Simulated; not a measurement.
# Pt9TeTi6, PBE: a self-consistent calculation at fixed positions

Program: an electronic-structure code (development build), plane waves with its own PAW datasets. The cell is a crystal's, with a point defect. It was generated, and needn't be a real material.

## Input

Lengths are in Å, energies in eV and positions fractional. Keys for the starting density, mixing and convergence are left out.

```yaml
crystal:
  lattice:
    - [0.089063, 5.471312, -0.278456]
    - [5.685309, -2.855045, 4.417697]
    - [5.771084, 3.034334, -4.413287]
  atoms:
    - { symbol: Pt, position: [0.268682, 0.499462, 0.983293] }
    - { symbol: Te, position: [0.258507, 0.011241, 0.510085] }
    - { symbol: Pt, position: [0.762547, 0.5151, 0.012092] }
    - { symbol: Pt, position: [0.779863, 0.002794, 0.498289] }
    - { symbol: Pt, position: [0.737513, 0.096932, 0.098484] }
    - { symbol: Pt, position: [0.274999, 0.879343, 0.895599] }
    - { symbol: Pt, position: [0.776548, 0.610038, 0.587077] }
    - { symbol: Pt, position: [0.255104, 0.420602, 0.38571] }
    - { symbol: Ti, position: [0.262426, 0.257359, 0.741557] }
    - { symbol: Ti, position: [0.767188, 0.765817, 0.262599] }
    - { symbol: Pt, position: [0.232425, 0.74628, 0.273393] }
    - { symbol: Pt, position: [0.723193, 0.242971, 0.767769] }
    - { symbol: Ti, position: [0.304041, 0.126727, 0.13166] }
    - { symbol: Ti, position: [0.720818, 0.858841, 0.866751] }
    - { symbol: Ti, position: [0.229033, 0.655681, 0.639687] }
    - { symbol: Ti, position: [0.783443, 0.374033, 0.339561] }
kpoints:
  mp_grid: { grid: [4, 3, 3], shift: [0.5, 0.5, 0.5] }
magnetization:
  spin_polarized: false
scf:
  occupations: { method: fermi_dirac }
  lower_state_search: "off"
hamiltonian:
  pseudopotentials: { kind: paw }
  xc: pbe
basis:
  ecutwfc: 420
```

## Result

- Free energy: -134694.9271 eV per cell, -8418.4329 eV per atom (its zero depends on the PAW datasets)
- Energy extrapolated to zero smearing: -134694.6923 eV per cell
- Valence electrons: 250
- k-points at the start of the run: 18
- Spin: not polarised

Electrons near each atom are the smooth valence density's integral over a sphere (radii in Å: Pt 1.40, Te 1.40, Ti 1.40). The spheres may overlap, only waves up to 11 Å⁻¹ are summed, and the values aren't ionic charges.

| Atom | Electrons |
|---|---|
| Pt 1 | 16.96 |
| Te 2 | 14.34 |
| Pt 3 | 16.99 |
| Pt 4 | 17.05 |
| Pt 5 | 17.10 |
| Pt 6 | 17.10 |
| Pt 7 | 17.18 |
| Pt 8 | 16.99 |
| Ti 9 | 10.88 |
| Ti 10 | 10.95 |
| Pt 11 | 17.28 |
| Pt 12 | 17.04 |
| Ti 13 | 11.05 |
| Ti 14 | 11.01 |
| Ti 15 | 10.93 |
| Ti 16 | 10.89 |

Long-wave Fourier components of the smooth valence density, as its integral over the cell times exp(-iG·r), in electrons:

| h k l | d, Å | Re | Im |
|---|---|---|---|
| 0 1 0 | 6.846 | -2.13 | 6.53 |
| 0 0 1 | 6.825 | 1.91 | -1.20 |
| 0 1 1 | 5.726 | 2.41 | -1.19 |
| 1 0 1 | 4.983 | -17.4 | -2.90 |
| 1 -1 0 | 4.861 | -17.6 | -1.61 |
| 1 -1 1 | 4.813 | -6.71 | -0.34 |
| 1 0 0 | 4.396 | -2.17 | 1.85 |
| 0 1 -1 | 4.260 | -7.89 | -6.88 |
| 1 0 2 | 3.733 | 19.4 | 2.95 |
| 1 -2 0 | 3.637 | -15.1 | 3.92 |
| 1 1 1 | 3.534 | 12.2 | -1.60 |
| 0 2 1 | 3.488 | 1.84 | -5.24 |
| 0 1 2 | 3.479 | -5.12 | -1.82 |
| 1 -1 -1 | 3.442 | -16.3 | 1.16 |

This state isn't known to be the ground state.
